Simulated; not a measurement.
# Bi3NIn, PBE with spin-orbit coupling: a self-consistent calculation at fixed positions

Program: an electronic-structure code (development build), plane waves with its own PAW datasets. The cell is a known structure type with other elements put in, at an estimated volume. It was generated, and needn't be a real material.

## Input

Lengths are in Å, energies in eV and positions fractional. Keys for the starting density, mixing and convergence are left out.

```yaml
crystal:
  lattice:
    - [5.117949, 0.0, 0.0]
    - [0.0, 5.117949, 0.0]
    - [0.0, 0.0, 5.117949]
  atoms:
    - { symbol: Bi, position: [0.5, 0.5, 0.0] }
    - { symbol: Bi, position: [0.0, 0.5, 0.5] }
    - { symbol: Bi, position: [0.5, 0.0, 0.5] }
    - { symbol: "N", position: [0.5, 0.5, 0.5] }
    - { symbol: In, position: [0.0, 0.0, 0.0] }
kpoints:
  mp_grid: { grid: [4, 4, 4], shift: [0.0, 0.0, 0.0] }
magnetization:
  noncollinear: true
  spin_orbit: true
scf:
  occupations: { method: fermi_dirac, width: 0.0262 }
hamiltonian:
  pseudopotentials: { kind: paw_fr }
  xc: pbe
basis:
  ecutwfc: 420
```

## Result

- Free energy: -43296.4267 eV per cell, -8659.2853 eV per atom (its zero depends on the PAW datasets)
- Energy extrapolated to zero smearing: -43296.4224 eV per cell
- Valence electrons: 63
- k-points at the start of the run: 10
- Spin: spinor wavefunctions, with every site's spin moment under 0.01 μB

Electrons near each atom are the smooth valence density's integral over a sphere (radii in Å: Bi 1.40, N 1.02, In 1.40). The spheres may overlap, only waves up to 11 Å⁻¹ are summed, and the values aren't ionic charges.

| Atom | Electrons |
|---|---|
| Bi 1 | 12.74 |
| Bi 2 | 12.74 |
| Bi 3 | 12.74 |
| N 4 | 4.60 |
| In 5 | 11.28 |

Long-wave Fourier components of the smooth valence density, as its integral over the cell times exp(-iG·r), in electrons:

| h k l | d, Å | Re | Im |
|---|---|---|---|
| 0 0 1 | 5.118 | -5.64 | 0.00 |
| 0 1 0 | 5.118 | -5.64 | 0.00 |
| 1 0 0 | 5.118 | -5.64 | 0.00 |
| 0 1 1 | 3.619 | 3.14 | 0.00 |
| 0 1 -1 | 3.619 | 3.14 | 0.00 |
| 1 0 1 | 3.619 | 3.14 | 0.00 |
| 1 0 -1 | 3.619 | 3.14 | 0.00 |
| 1 1 0 | 3.619 | 3.14 | 0.00 |
| 1 -1 0 | 3.619 | 3.14 | 0.00 |
| 1 1 1 | 2.955 | 27.3 | 0.00 |
| 1 1 -1 | 2.955 | 27.3 | 0.00 |
| 1 -1 1 | 2.955 | 27.3 | 0.00 |
| 1 -1 -1 | 2.955 | 27.3 | 0.00 |
| 0 0 2 | 2.559 | 28.9 | 0.00 |

This state isn't known to be the ground state.
